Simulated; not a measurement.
# F6I2, r2SCAN: a self-consistent calculation at fixed positions

Program: an electronic-structure code (development build), plane waves with its own PAW datasets. The cell is a known structure type with other elements put in, at an estimated volume. It was generated, and needn't be a real material.

## Input

Lengths are in Å, energies in eV and positions fractional. Keys for the starting density, mixing and convergence are left out.

```yaml
crystal:
  lattice:
    - [2.799507, 3.847677, 0.0]
    - [2.799507, -3.847677, 0.0]
    - [0.0, 0.0, -6.977963]
  atoms:
    - { symbol: F, position: [0.1177, 0.8823, 0.032] }
    - { symbol: F, position: [0.8823, 0.1177, 0.532] }
    - { symbol: F, position: [0.5642, 0.4358, 0.7832] }
    - { symbol: F, position: [0.4358, 0.5642, 0.2832] }
    - { symbol: F, position: [0.2412, 0.7588, 0.6948] }
    - { symbol: F, position: [0.7588, 0.2412, 0.1948] }
    - { symbol: I, position: [0.3415, 0.6585, 0.928] }
    - { symbol: I, position: [0.6585, 0.3415, 0.428] }
kpoints:
  mp_grid: { grid: [4, 4, 3], shift: [0.5, 0.5, 0.0] }
magnetization:
  spin_polarized: false
scf:
  occupations: { method: cold, width: 0.1487 }
  lower_state_search: "off"
hamiltonian:
  pseudopotentials: { kind: paw }
  xc: r2scan
basis:
  ecutwfc: 500
```

## Result

- Free energy: -19907.8169 eV per cell, -2488.4771 eV per atom (its zero depends on the PAW datasets)
- Energy extrapolated to zero smearing: -19907.8169 eV per cell
- Valence electrons: 76
- k-points at the start of the run: 12
- Spin: not polarised

Electrons near each atom are the smooth valence density's integral over a sphere (radii in Å: F 0.96, I 1.40). The spheres may overlap, only waves up to 11 Å⁻¹ are summed, and the values aren't ionic charges.

| Atom | Electrons |
|---|---|
| F 1 | 6.77 |
| F 2 | 6.77 |
| F 3 | 6.74 |
| F 4 | 6.74 |
| F 5 | 6.80 |
| F 6 | 6.80 |
| I 7 | 15.62 |
| I 8 | 15.62 |

Long-wave Fourier components of the smooth valence density, as the integral over the cell of the density times exp(-iG·r), in electrons:

| h k l | d, Å | Re | Im |
|---|---|---|---|
| 0 1 0 | 4.527 | -15.4 | 0.00 |
| 1 0 0 | 4.527 | -15.4 | 0.00 |
| 1 -1 0 | 3.848 | -12.0 | 0.00 |
| 1 0 1 | 3.798 | 13.4 | -20.4 |
| 1 0 -1 | 3.798 | -13.4 | -20.4 |
| 0 1 1 | 3.798 | -13.4 | 20.4 |
| 0 1 -1 | 3.798 | 13.4 | 20.4 |
| 0 0 2 | 3.489 | 5.10 | 10.3 |
| 1 -1 1 | 3.369 | -1.60 | 5.52 |
| 1 -1 -1 | 3.369 | 1.60 | 5.52 |
| 1 1 0 | 2.800 | 49.4 | 0.00 |
| 0 1 2 | 2.764 | 9.13 | -15.2 |
| 0 1 -2 | 2.764 | 9.13 | 15.2 |
| 1 0 2 | 2.764 | 9.13 | -15.2 |

This state isn't known to be the ground state.
